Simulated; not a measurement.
# K2NiO2, PBE with spin-orbit coupling: a self-consistent calculation at fixed positions

Program: an electronic-structure code (development build), plane waves with its own PAW datasets. The cell is strained, with displaced atoms. It was generated, and needn't be a real material.

## Input

Lengths are in Å, energies in eV and positions fractional. Keys for the starting density, mixing and convergence are left out.

```yaml
crystal:
  lattice:
    - [0.019796, 3.888208, -0.024494]
    - [3.792564, 0.019796, -0.045891]
    - [1.980706, 1.993779, -6.257541]
  atoms:
    - { symbol: K, position: [0.674816, 0.642957, 0.679419] }
    - { symbol: K, position: [0.360185, 0.349547, 0.31376] }
    - { symbol: Ni, position: [0.996166, 0.992588, 0.998449], spin: 2, spin_axis: [0.28875, 0.29065, -0.91222] }
    - { symbol: O, position: [0.888376, 0.884087, 0.265655] }
    - { symbol: O, position: [0.142285, 0.14751, 0.737992] }
kpoints:
  mp_grid: { grid: [5, 5, 3], shift: [0.0, 0.0, 0.0] }
magnetization:
  noncollinear: true
  spin_orbit: true
scf:
  occupations: { method: fermi_dirac }
hamiltonian:
  pseudopotentials: { kind: paw_fr }
  xc: pbe
basis:
  ecutwfc: 420
```

## Result

- Free energy: -10051.1286 eV per cell, -2010.2257 eV per atom (its zero depends on the PAW datasets)
- Energy extrapolated to zero smearing: -10051.1269 eV per cell
- Valence electrons: 48
- k-points at the start of the run: 75
- Spin: spinor wavefunctions
- Total spin moment of the cell: about (1.3, 1.5, 0.0) μB

Electrons near each atom are the smooth valence density's integral over a sphere (radii in Å: K 1.40, Ni 1.38, O 0.95). The spheres may overlap, only waves up to 11 Å⁻¹ are summed, and the values aren't ionic charges. The spin moments are the program's own, under a smooth weight round each atom that overlaps its neighbours', so an atom can show some of a neighbour's spin and they needn't add up to the total.

| Atom | Electrons | Spin moment (x, y, z), μB |
|---|---|---|
| K 1 | 7.89 | 0.01, 0.01, 0.00 |
| K 2 | 7.89 | 0.01, 0.01, 0.00 |
| Ni 3 | 19.01 | 0.84, 0.95, 0.02 |
| O 4 | 5.68 | 0.33, 0.37, 0.01 |
| O 5 | 5.73 | 0.35, 0.40, 0.01 |

Long-wave Fourier components of the smooth valence density, as its integral over the cell times exp(-iG·r), in electrons:

| h k l | d, Å | Re | Im |
|---|---|---|---|
| 0 0 1 | 6.221 | 9.47 | 0.03 |
| 1 0 1 | 3.724 | 14.9 | 0.35 |
| 1 0 0 | 3.698 | 15.2 | 0.41 |
| 0 1 1 | 3.651 | 15.7 | -0.18 |
| 0 1 0 | 3.603 | 14.2 | -0.15 |
| 0 0 2 | 3.110 | -2.37 | 0.19 |
| 1 0 2 | 2.854 | 15.6 | 0.79 |
| 0 1 2 | 2.832 | 15.8 | 2.35 |
| 1 0 -1 | 2.819 | 15.7 | -0.47 |
| 0 1 -1 | 2.765 | 15.3 | 1.10 |
| 1 1 1 | 2.728 | 30.1 | -1.31 |
| 1 -1 0 | 2.701 | 30.1 | -1.47 |
| 1 1 2 | 2.523 | 7.10 | 1.51 |
| 1 -1 -1 | 2.485 | 7.73 | 0.20 |

This state isn't known to be the ground state.
